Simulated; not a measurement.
# Se7ClSr4Ge2, PBE: a self-consistent calculation at fixed positions

Program: an electronic-structure code (development build), plane waves with its own PAW datasets. The cell is a crystal's, with a point defect. It was generated, and needn't be a real material.

## Input

Lengths are in Å, energies in eV and positions fractional. Keys for the starting density, mixing and convergence are left out.

```yaml
crystal:
  lattice:
    - [-10.493521, -0.124001, 0.09163]
    - [-0.096578, -5.194387, 3.622256]
    - [0.030546, 5.190639, 3.616922]
  atoms:
    - { symbol: Se, position: [0.43974, 0.146071, 0.579412] }
    - { symbol: Cl, position: [0.556404, 0.605054, 0.155572] }
    - { symbol: Se, position: [0.037381, 0.150212, 0.534632] }
    - { symbol: Se, position: [0.934587, 0.609607, 0.112752] }
    - { symbol: Sr, position: [0.736292, 0.414153, 0.710418] }
    - { symbol: Sr, position: [0.24016, 0.709466, 0.361135] }
    - { symbol: Se, position: [0.748522, 0.814924, 0.71022] }
    - { symbol: Se, position: [0.26428, 0.649217, 0.840433] }
    - { symbol: Ge, position: [0.758758, 0.749493, 0.310667] }
    - { symbol: Ge, position: [0.250539, 0.296241, 0.791944] }
    - { symbol: Se, position: [0.756706, 0.114933, 0.247494] }
    - { symbol: Se, position: [0.250091, 0.262153, 0.153491] }
    - { symbol: Sr, position: [0.998371, 0.966851, 0.99512] }
    - { symbol: Sr, position: [0.481561, 0.024453, 0.005528] }
kpoints:
  mp_grid: { grid: [2, 3, 3], shift: [0.5, 0.5, 0.5] }
magnetization:
  spin_polarized: false
scf:
  occupations: { method: fermi_dirac }
  lower_state_search: "off"
hamiltonian:
  pseudopotentials: { kind: paw }
  xc: pbe
basis:
  ecutwfc: 420
```

## Result

- Free energy: -62144.8485 eV per cell, -4438.9177 eV per atom (its zero depends on the PAW datasets)
- Energy extrapolated to zero smearing: -62144.7682 eV per cell
- Valence electrons: 187
- k-points at the start of the run: 9
- Spin: not polarised

Electrons near each atom are the smooth valence density's integral over a sphere (radii in Å: Se 1.40, Cl 1.28, Sr 1.40, Ge 1.40). The spheres may overlap, only waves up to 11 Å⁻¹ are summed, and the values aren't ionic charges.

| Atom | Electrons |
|---|---|
| Se 1 | 15.03 |
| Cl 2 | 6.22 |
| Se 3 | 14.87 |
| Se 4 | 15.21 |
| Sr 5 | 8.15 |
| Sr 6 | 8.06 |
| Se 7 | 15.19 |
| Se 8 | 15.27 |
| Ge 9 | 13.09 |
| Ge 10 | 13.21 |
| Se 11 | 15.09 |
| Se 12 | 15.20 |
| Sr 13 | 8.09 |
| Sr 14 | 8.03 |

Long-wave Fourier components of the smooth valence density, as its integral over the cell times exp(-iG·r), in electrons:

| h k l | d, Å | Re | Im |
|---|---|---|---|
| 1 0 0 | 10.490 | 8.36 | -1.76 |
| 0 1 0 | 5.940 | 11.5 | -5.01 |
| 0 0 1 | 5.936 | 7.32 | -2.36 |
| 2 0 0 | 5.245 | -43.1 | 14.4 |
| 1 1 0 | 5.233 | -34.8 | 19.5 |
| 0 1 -1 | 5.191 | -21.2 | 16.3 |
| 1 0 1 | 5.168 | 23.1 | -21.3 |
| 1 0 -1 | 5.164 | -15.2 | -0.98 |
| 1 -1 0 | 5.107 | 26.5 | 5.92 |
| 1 1 -1 | 4.698 | -7.30 | 11.7 |
| 1 -1 1 | 4.609 | -6.42 | 1.22 |
| 2 1 0 | 3.988 | 14.8 | -13.3 |
| 2 0 1 | 3.932 | -1.76 | 3.36 |
| 2 0 -1 | 3.929 | -4.65 | 9.64 |

This state isn't known to be the ground state.
